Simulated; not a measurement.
# Sn8Pd7Gd8, PBE: a self-consistent calculation at fixed positions

Program: an electronic-structure code (development build), plane waves with its own PAW datasets. The cell is a crystal's, with a point defect. It was generated, and needn't be a real material.

## Input

Lengths are in Å, energies in eV and positions fractional. Keys for the starting density, mixing and convergence are left out.

```yaml
crystal:
  lattice:
    - [7.140852, 4.83018, -0.1226]
    - [-7.159423, 4.859414, 0.161798]
    - [-0.155353, 0.033707, 7.89763]
  atoms:
    - { symbol: Sn, position: [0.774185, 0.476831, 0.41249] }
    - { symbol: Sn, position: [0.277355, 0.980995, 0.41048] }
    - { symbol: Sn, position: [0.479053, 0.28041, 0.907587] }
    - { symbol: Sn, position: [0.969939, 0.776444, 0.914809] }
    - { symbol: Sn, position: [0.027331, 0.22489, 0.092784] }
    - { symbol: Sn, position: [0.511144, 0.717283, 0.091095] }
    - { symbol: Sn, position: [0.721832, 0.023515, 0.602525] }
    - { symbol: Sn, position: [0.227042, 0.524032, 0.595837] }
    - { symbol: Pd, position: [0.232528, 0.025349, 0.098488] }
    - { symbol: Pd, position: [0.72627, 0.522389, 0.086071] }
    - { symbol: Pd, position: [0.524021, 0.224267, 0.598352] }
    - { symbol: Pd, position: [0.027646, 0.723521, 0.588464] }
    - { symbol: Pd, position: [0.980053, 0.279519, 0.412088] }
    - { symbol: Pd, position: [0.469258, 0.778217, 0.414094] }
    - { symbol: Pd, position: [0.277379, 0.471063, 0.915212] }
    - { symbol: Gd, position: [0.129639, 0.125683, 0.700429] }
    - { symbol: Gd, position: [0.619808, 0.616474, 0.701985] }
    - { symbol: Gd, position: [0.626536, 0.129549, 0.196217] }
    - { symbol: Gd, position: [0.127396, 0.625448, 0.202028] }
    - { symbol: Gd, position: [0.874781, 0.372343, 0.807568] }
    - { symbol: Gd, position: [0.376834, 0.876008, 0.796627] }
    - { symbol: Gd, position: [0.375438, 0.372715, 0.300205] }
    - { symbol: Gd, position: [0.872003, 0.877749, 0.294654] }
kpoints:
  mp_grid: { grid: [3, 3, 3], shift: [0.5, 0.5, 0.0] }
magnetization:
  spin_polarized: false
scf:
  occupations: { method: fermi_dirac }
  lower_state_search: "off"
hamiltonian:
  pseudopotentials: { kind: paw }
  xc: pbe
basis:
  ecutwfc: 420
```

## Result

- Free energy: -171624.0022 eV per cell, -7461.9131 eV per atom (its zero depends on the PAW datasets)
- Energy extrapolated to zero smearing: -171620.5586 eV per cell
- Valence electrons: 382
- k-points at the start of the run: 14
- Spin: not polarised

Electrons near each atom are the smooth valence density's integral over a sphere (radii in Å: Sn 1.40, Pd 1.40, Gd 1.40). The spheres may overlap, only waves up to 11 Å⁻¹ are summed, and the values aren't ionic charges.

| Atom | Electrons |
|---|---|
| Sn 1 | 12.37 |
| Sn 2 | 12.43 |
| Sn 3 | 12.45 |
| Sn 4 | 12.34 |
| Sn 5 | 12.38 |
| Sn 6 | 12.37 |
| Sn 7 | 12.30 |
| Sn 8 | 12.40 |
| Pd 9 | 17.33 |
| Pd 10 | 17.33 |
| Pd 11 | 17.35 |
| Pd 12 | 17.28 |
| Pd 13 | 17.30 |
| Pd 14 | 17.31 |
| Pd 15 | 17.37 |
| Gd 16 | 15.82 |
| Gd 17 | 15.83 |
| Gd 18 | 15.82 |
| Gd 19 | 15.83 |
| Gd 20 | 15.83 |
| Gd 21 | 15.83 |
| Gd 22 | 15.83 |
| Gd 23 | 15.81 |

Long-wave Fourier components of the smooth valence density, as its integral over the cell times exp(-iG·r), in electrons:

| h k l | d, Å | Re | Im |
|---|---|---|---|
| 0 1 0 | 8.034 | -18.1 | -5.30 |
| 1 0 0 | 8.006 | -5.54 | -19.2 |
| 0 0 1 | 7.893 | -12.2 | -7.91 |
| 1 -1 0 | 7.146 | -5.94 | -16.5 |
| 0 1 1 | 5.714 | -12.1 | -11.8 |
| 1 0 -1 | 5.664 | -8.03 | -6.08 |
| 1 0 1 | 5.578 | 3.56 | -13.9 |
| 0 1 -1 | 5.550 | -16.3 | 5.30 |
| 1 -1 -1 | 5.405 | 9.10 | -9.54 |
| 1 -1 1 | 5.196 | 23.7 | -14.1 |
| 1 1 0 | 4.845 | 0.72 | -14.9 |
| 1 -2 0 | 4.282 | -6.83 | -11.1 |
| 2 -1 0 | 4.269 | 14.8 | -5.44 |
| 1 1 1 | 4.144 | 3.72 | -9.44 |

This state isn't known to be the ground state.
